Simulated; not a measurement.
# PrSi2Os2, revPBE: a self-consistent calculation at fixed positions

Program: an electronic-structure code (development build), plane waves with its own PAW datasets. The cell is a slab in vacuum. It was generated, and needn't be a real material.

## Input

Lengths are in Å, energies in eV and positions fractional. Keys for the starting density, mixing and convergence are left out.

```yaml
crystal:
  lattice:
    - [6.016658, 0.0, 0.0]
    - [-0.015197, -5.813433, 0.0]
    - [0.0, 0.0, 10.946799]
  atoms:
    - { symbol: Pr, position: [0.247037, 0.133101, 0.121827] }
    - { symbol: Si, position: [0.750477, 0.331868, 0.047536] }
    - { symbol: Si, position: [0.751965, 0.937948, 0.164936] }
    - { symbol: Os, position: [0.016329, 0.632393, 0.122601] }
    - { symbol: Os, position: [0.514245, 0.62698, 0.119576] }
kpoints:
  mp_grid: { grid: [3, 3, 1], shift: [0.0, 0.5, 0.0] }
magnetization:
  spin_polarized: false
scf:
  occupations: { method: fermi_dirac, width: 0.0985 }
  lower_state_search: "off"
hamiltonian:
  pseudopotentials: { kind: paw }
  xc: revpbe
basis:
  ecutwfc: 420
```

## Result

- Free energy: -30999.5199 eV per cell, -6199.9040 eV per atom (its zero depends on the PAW datasets)
- Energy extrapolated to zero smearing: -30999.2132 eV per cell
- Valence electrons: 53
- k-points at the start of the run: 5
- Spin: not polarised

Electrons near each atom are the smooth valence density's integral over a sphere (radii in Å: Pr 1.40, Si 1.40, Os 1.40). The spheres may overlap, only waves up to 11 Å⁻¹ are summed, and the values aren't ionic charges.

| Atom | Electrons |
|---|---|
| Pr 1 | 10.31 |
| Si 2 | 3.31 |
| Si 3 | 3.40 |
| Os 4 | 14.54 |
| Os 5 | 14.63 |

Long-wave Fourier components of the smooth valence density, as the integral over the cell of the density times exp(-iG·r), in electrons:

| h k l | d, Å | Re | Im |
|---|---|---|---|
| 0 0 1 | 10.947 | 36.1 | -33.6 |
| 1 0 0 | 6.017 | 0.22 | -4.27 |
| 0 1 0 | 5.813 | -11.1 | 11.4 |
| 0 0 2 | 5.473 | 2.65 | -40.3 |
| 1 0 1 | 5.273 | -3.57 | -3.33 |
| 1 0 -1 | 5.273 | 3.51 | -2.68 |
| 0 1 1 | 5.134 | 0.03 | 13.7 |
| 0 1 -1 | 5.134 | -17.1 | 0.79 |
| 1 -1 0 | 4.186 | 5.11 | -4.42 |
| 1 1 0 | 4.175 | -4.21 | -4.10 |
| 1 0 2 | 4.049 | -5.65 | 0.19 |
| 1 0 -2 | 4.049 | 4.77 | 0.55 |
| 0 1 2 | 3.985 | 8.25 | 8.20 |
| 0 1 -2 | 3.985 | -12.6 | -10.4 |

This state isn't known to be the ground state. Spin polarisation was switched off, and a magnetic state may lie much lower.
